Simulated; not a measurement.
# C3H4, BLYP: a self-consistent calculation at fixed positions

Program: an electronic-structure code (development build), plane waves with its own PAW datasets. The system is an isolated atom, molecule or cluster in a periodic box.

## Input

Lengths are in Å, energies in eV and positions fractional. Keys for the starting density, mixing and convergence are left out.

```yaml
crystal:
  lattice:
    - [13.276674, 0.0, 0.0]
    - [0.0, 13.888177, 0.0]
    - [0.0, 0.0, 12.379443]
  atoms:
    - { symbol: C, position: [0.543095831, 0.428458618, 0.503920022] }
    - { symbol: C, position: [0.478836319, 0.512397032, 0.464421294] }
    - { symbol: C, position: [0.427615559, 0.580164387, 0.43526607] }
    - { symbol: H, position: [0.508356501, 0.364325262, 0.476506879] }
    - { symbol: H, position: [0.543513654, 0.431037468, 0.591272924] }
    - { symbol: H, position: [0.61889449, 0.436895908, 0.473128983] }
    - { symbol: H, position: [0.38110551, 0.635674738, 0.408727076] }
kpoints:
  mp_grid: { grid: [1, 1, 1], shift: [0.0, 0.0, 0.0] }
magnetization:
  spin_polarized: false
scf:
  occupations: { method: fermi_dirac }
  lower_state_search: "off"
hamiltonian:
  pseudopotentials: { kind: paw }
  xc: blyp
basis:
  ecutwfc: 420
```

## Result

- Free energy: -817.9131 eV per cell, -116.8447 eV per atom (its zero depends on the PAW datasets)
- Energy extrapolated to zero smearing: -817.9131 eV per cell
- Valence electrons: 16
- k-points at the start of the run: 1
- Spin: not polarised

Electrons near each atom are the smooth valence density's integral over a sphere (radii in Å: C 1.06, H 0.66). The spheres may overlap, only waves up to 11 Å⁻¹ are summed, and the values aren't ionic charges.

| Atom | Electrons |
|---|---|
| C 1 | 4.63 |
| C 2 | 4.47 |
| C 3 | 4.51 |
| H 4 | 0.91 |
| H 5 | 0.88 |
| H 6 | 0.88 |
| H 7 | 0.89 |

Long-wave Fourier components of the smooth valence density, as its integral over the cell times exp(-iG·r), in electrons:

| h k l | d, Å | Re | Im |
|---|---|---|---|
| 0 1 0 | 13.888 | -13.9 | -0.23 |
| 1 0 0 | 13.277 | -14.5 | -0.91 |
| 0 0 1 | 12.379 | -14.7 | -2.62 |
| 1 1 0 | 9.597 | 14.7 | 1.10 |
| 1 -1 0 | 9.597 | 10.5 | 0.26 |
| 0 1 1 | 9.241 | 14.1 | 2.64 |
| 0 1 -1 | 9.241 | 11.6 | -1.78 |
| 1 0 1 | 9.054 | 12.2 | 2.92 |
| 1 0 -1 | 9.054 | 14.5 | -1.57 |
| 1 1 1 | 7.585 | -13.7 | -3.49 |
| 1 1 -1 | 7.585 | -13.4 | 1.36 |
| 1 -1 1 | 7.585 | -7.80 | -1.34 |
| 1 -1 -1 | 7.585 | -11.8 | 1.47 |
| 0 2 0 | 6.944 | 8.83 | 0.45 |

This state isn't known to be the ground state.
